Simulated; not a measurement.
# Ni3S2Pb2, a composed functional: a self-consistent calculation at fixed positions

Program: an electronic-structure code (development build), plane waves with its own PAW datasets. The cell is a known structure type with other elements put in, at an estimated volume. It was generated, and needn't be a real material.

## Input

Lengths are in Å, energies in eV and positions fractional. Keys for the starting density, mixing and convergence are left out.

```yaml
crystal:
  lattice:
    - [2.71300606, 4.69905997, 0.0]
    - [-2.71300606, 4.69905997, 0.0]
    - [0.0, -3.13270664, 4.60032962]
  atoms:
    - { symbol: Ni, position: [0.0, 0.0, 0.5] }
    - { symbol: Ni, position: [0.5, 0.0, 0.5] }
    - { symbol: Ni, position: [0.0, 0.5, 0.5] }
    - { symbol: S, position: [0.2809, 0.2809, 0.8427] }
    - { symbol: S, position: [0.7191, 0.7191, 0.1573] }
    - { symbol: Pb, position: [0.5, 0.5, 0.5] }
    - { symbol: Pb, position: [0.0, 0.0, 0.0] }
kpoints:
  mp_grid: { grid: [4, 4, 4], shift: [0.0, 0.0, 0.5] }
magnetization:
  spin_polarized: false
scf:
  occupations: { method: fermi_dirac }
  lower_state_search: "off"
hamiltonian:
  pseudopotentials: { kind: paw }
  xc: { exchange: r2scan, correlation: pbe }
basis:
  ecutwfc: 500
```

## Result

- Free energy: -43186.6708 eV per cell, -6169.5244 eV per atom (its zero depends on the PAW datasets)
- Energy extrapolated to zero smearing: -43186.6176 eV per cell
- Valence electrons: 94
- k-points at the start of the run: 10
- Spin: not polarised

Electrons near each atom are the smooth valence density's integral over a sphere (radii in Å: Ni 1.38, S 1.32, Pb 1.40). The spheres may overlap, only waves up to 11 Å⁻¹ are summed, and the values aren't ionic charges.

| Atom | Electrons |
|---|---|
| Ni 1 | 17.99 |
| Ni 2 | 17.99 |
| Ni 3 | 17.99 |
| S 4 | 5.54 |
| S 5 | 5.54 |
| Pb 6 | 12.09 |
| Pb 7 | 12.00 |

Long-wave Fourier components of the smooth valence density, as its integral over the cell times exp(-iG·r), in electrons:

| h k l | d, Å | Re | Im |
|---|---|---|---|
| 0 0 1 | 4.600 | -42.9 | 0.00 |
| 1 1 -1 | 4.448 | 14.1 | 0.00 |
| 0 1 0 | 4.448 | 14.1 | 0.00 |
| 1 0 0 | 4.448 | 14.1 | 0.00 |
| 1 1 0 | 3.884 | -3.26 | 0.00 |
| 0 1 -1 | 3.884 | -3.26 | 0.00 |
| 1 0 -1 | 3.884 | -3.26 | 0.00 |
| 1 1 -2 | 2.781 | 3.84 | 0.00 |
| 0 1 1 | 2.781 | 3.84 | 0.00 |
| 1 0 1 | 2.781 | 3.84 | 0.00 |
| 1 2 -1 | 2.713 | 4.65 | 0.00 |
| 2 1 -1 | 2.713 | 4.65 | 0.00 |
| 1 -1 0 | 2.713 | 4.65 | 0.00 |
| 0 1 -2 | 2.380 | 9.19 | 0.00 |

This state isn't known to be the ground state.
